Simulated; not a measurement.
# F5Bi, a composed functional: a self-consistent calculation at fixed positions

Program: an electronic-structure code (development build), plane waves with its own PAW datasets. The cell is a known structure type with other elements put in, at an estimated volume, with no exact symmetry. It was generated, and needn't be a real material.

## Input

Lengths are in Å, energies in eV and positions fractional. Keys for the starting density, mixing and convergence are left out.

```yaml
crystal:
  lattice:
    - [0.010416, -0.0153846, 4.25038714]
    - [3.32692965, -3.24522977, 2.14526933]
    - [3.37867592, 3.30739204, -2.12906001]
  atoms:
    - { symbol: F, position: [0.1154, 0.150183, 0.383179] }
    - { symbol: F, position: [0.281014, 0.617055, 0.176284] }
    - { symbol: F, position: [0.884416, 0.823094, 0.618661] }
    - { symbol: F, position: [0.751407, 0.334368, 0.822108] }
    - { symbol: Bi, position: [0.018484, 0.966783, 0.990446] }
    - { symbol: F, position: [0.484533, 0.016604, 0.014514] }
kpoints:
  mp_grid: { grid: [5, 4, 4], shift: [0.0, 0.0, 0.0] }
magnetization:
  spin_polarized: false
scf:
  occupations: { method: fermi_dirac }
  lower_state_search: "off"
hamiltonian:
  pseudopotentials: { kind: paw }
  xc: { exchange: rpw86, correlation: pbe }
basis:
  ecutwfc: 420
```

## Result

- Free energy: -16553.9771 eV per cell, -2758.9962 eV per atom (its zero depends on the PAW datasets)
- Energy extrapolated to zero smearing: -16553.9771 eV per cell
- Valence electrons: 50
- k-points at the start of the run: 42
- Spin: not polarised

Electrons near each atom are the smooth valence density's integral over a sphere (radii in Å: F 0.96, Bi 1.40). The spheres may overlap, only waves up to 11 Å⁻¹ are summed, and the values aren't ionic charges.

| Atom | Electrons |
|---|---|
| F 1 | 6.64 |
| F 2 | 6.75 |
| F 3 | 6.72 |
| F 4 | 6.73 |
| Bi 5 | 13.64 |
| F 6 | 6.74 |

Long-wave Fourier components of the smooth valence density, as the integral over the cell of the density times exp(-iG·r), in electrons:

| h k l | d, Å | Re | Im |
|---|---|---|---|
| 0 0 1 | 4.725 | 13.1 | 0.12 |
| 0 1 0 | 4.637 | 15.3 | 0.79 |
| 1 1 0 | 3.598 | 10.7 | 1.17 |
| 1 0 -1 | 3.582 | 11.8 | -3.74 |
| 1 1 -1 | 3.575 | 11.0 | 0.58 |
| 1 0 0 | 3.551 | 10.8 | -1.50 |
| 0 1 1 | 3.352 | 7.52 | 1.01 |
| 0 1 -1 | 3.268 | 5.17 | -0.26 |
| 1 1 1 | 2.455 | 4.43 | 1.45 |
| 1 0 -2 | 2.453 | 3.66 | -3.76 |
| 1 2 0 | 2.438 | -16.6 | -0.99 |
| 1 1 -2 | 2.434 | -17.0 | -2.28 |
| 1 0 1 | 2.424 | -17.0 | 0.53 |
| 1 -1 -1 | 2.421 | -16.1 | -0.70 |

This state isn't known to be the ground state.
